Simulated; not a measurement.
# Zr3Lu3Sn3, a composed functional: a self-consistent calculation at fixed positions

Program: an electronic-structure code (development build), plane waves with its own PAW datasets. The cell is a known structure type with other elements put in, at an estimated volume. It was generated, and needn't be a real material.

## Input

Lengths are in Å, energies in eV and positions fractional. Keys for the starting density, mixing and convergence are left out.

```yaml
crystal:
  lattice:
    - [7.752012, 0.0, 0.0]
    - [-3.876006, 6.71344, 0.0]
    - [0.0, 0.0, 3.880897]
  atoms:
    - { symbol: Zr, position: [0.6, 0.0, 0.5] }
    - { symbol: Zr, position: [0.4, 0.4, 0.5] }
    - { symbol: Zr, position: [0.0, 0.6, 0.5] }
    - { symbol: Lu, position: [0.0, 0.0, 0.5] }
    - { symbol: Sn, position: [0.268, 0.0, 0.0] }
    - { symbol: Sn, position: [0.732, 0.732, 0.0] }
    - { symbol: Sn, position: [0.0, 0.268, 0.0] }
    - { symbol: Lu, position: [0.3333, 0.6667, 0.0] }
    - { symbol: Lu, position: [0.6667, 0.3333, 0.0] }
kpoints:
  mp_grid: { grid: [2, 2, 3], shift: [0, 0, 0] }
magnetization:
  spin_polarized: false
scf:
  occupations: { method: methfessel_paxton, width: 0.1091 }
hamiltonian:
  pseudopotentials: { kind: paw }
  xc:
    exchange: pbe
    correlation: pbe
    exx: { coeff: 0.148, omega: 0.125 }
basis:
  ecutwfc: 420
```

## Result

The hybrid ran on the mesh above. Its free energy and density were then corrected to a 3×3×5 mesh, by adding the change that a PBE run showed between the two meshes.

- Free energy: -74830.9349 eV per cell, -8314.5483 eV per atom (its zero depends on the PAW datasets)
- Valence electrons: 153
- k-points at the start of the run: 6
- Spin: not polarised

Electrons near each atom are the smooth valence density's integral over a sphere (radii in Å: Zr 1.40, Lu 1.40, Sn 1.40). The spheres may overlap, only waves up to 11 Å⁻¹ are summed, and the values aren't ionic charges.

| Atom | Electrons |
|---|---|
| Zr 1 | 9.99 |
| Zr 2 | 9.99 |
| Zr 3 | 9.99 |
| Lu 4 | 23.26 |
| Sn 5 | 12.51 |
| Sn 6 | 12.51 |
| Sn 7 | 12.51 |
| Lu 8 | 23.18 |
| Lu 9 | 23.18 |

Long-wave Fourier components of the smooth valence density, as its integral over the cell times exp(-iG·r), in electrons:

| h k l | d, Å | Re | Im |
|---|---|---|---|
| 0 1 0 | 6.713 | 3.21 | 0.00 |
| 1 0 0 | 6.713 | 3.21 | 0.00 |
| 1 -1 0 | 6.713 | 3.19 | 0.00 |
| 0 0 1 | 3.881 | 26.3 | 0.00 |
| 1 1 0 | 3.876 | 37.0 | -5.84 |
| 1 -2 0 | 3.876 | 37.0 | -5.84 |
| 2 -1 0 | 3.876 | 37.0 | 5.84 |
| 0 1 1 | 3.360 | -25.4 | 0.00 |
| 0 1 -1 | 3.360 | -25.4 | 0.00 |
| 1 0 1 | 3.360 | -25.4 | 0.00 |
| 1 0 -1 | 3.360 | -25.4 | 0.00 |
| 1 -1 1 | 3.360 | -25.5 | 0.00 |
| 1 -1 -1 | 3.360 | -25.5 | 0.00 |
| 0 2 0 | 3.357 | 2.15 | 0.00 |

This state isn't known to be the ground state.
